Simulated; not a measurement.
# YbSe, a composed functional: a self-consistent calculation at fixed positions

Program: an electronic-structure code (development build), plane waves with its own PAW datasets. The cell matches entry 9008774 of the Crystallography Open Database, at 1.029 times its volume per atom.

## Input

Lengths are in Å, energies in eV and positions fractional. Keys for the starting density, mixing and convergence are left out.

```yaml
crystal:
  lattice:
    - [0.0, 2.96138999, 2.96138999]
    - [2.96138999, 0.0, 2.96138999]
    - [2.96138999, 2.96138999, 0.0]
  atoms:
    - { symbol: Yb, position: [0.0, 0.0, 0.0], spin: 1.0 }
    - { symbol: Se, position: [0.5, 0.5, 0.5] }
kpoints:
  mp_grid: { grid: [3, 3, 3], shift: [0, 0, 0] }
magnetization:
  spin_polarized: true
scf:
  occupations: { method: gaussian, width: 0.0698 }
hamiltonian:
  pseudopotentials: { kind: paw }
  xc:
    exchange: pbe
    correlation: pbe
    exx: { coeff: 0.101, omega: 0.277 }
basis:
  ecutwfc: 420
```

## Result

The hybrid ran on the mesh above. Its free energy and density were then corrected to a 5×5×5 mesh, by adding the change that a PBE run showed between the two meshes.

- Free energy: -19268.1560 eV per cell, -9634.0780 eV per atom (its zero depends on the PAW datasets)
- Valence electrons: 40
- k-points at the start of the run: 4
- Spin: collinear, with every site's spin moment under 0.01 μB

Electrons near each atom are the smooth valence density's integral over a sphere (radii in Å: Yb 1.40, Se 1.40). The spheres may overlap, only waves up to 11 Å⁻¹ are summed, and the values aren't ionic charges.

| Atom | Electrons |
|---|---|
| Yb 1 | 22.05 |
| Se 2 | 15.20 |

Long-wave Fourier components of the smooth valence density, as its integral over the cell times exp(-iG·r), in electrons:

| h k l | d, Å | Re | Im |
|---|---|---|---|
| 0 1 0 | 3.420 | 5.86 | 0.00 |
| 1 0 0 | 3.420 | 5.86 | 0.00 |
| 0 0 1 | 3.420 | 5.86 | 0.00 |
| 1 1 1 | 3.420 | 5.86 | 0.00 |
| 0 1 1 | 2.961 | 27.3 | 0.00 |
| 1 0 1 | 2.961 | 27.3 | 0.00 |
| 1 1 0 | 2.961 | 27.3 | 0.00 |
| 0 1 -1 | 2.094 | 20.7 | 0.00 |
| 1 0 -1 | 2.094 | 20.7 | 0.00 |
| 1 1 2 | 2.094 | 20.7 | 0.00 |
| 1 2 1 | 2.094 | 20.7 | 0.00 |
| 1 -1 0 | 2.094 | 20.7 | 0.00 |
| 2 1 1 | 2.094 | 20.7 | 0.00 |
| 0 2 1 | 1.786 | 3.68 | 0.00 |

This state isn't known to be the ground state.
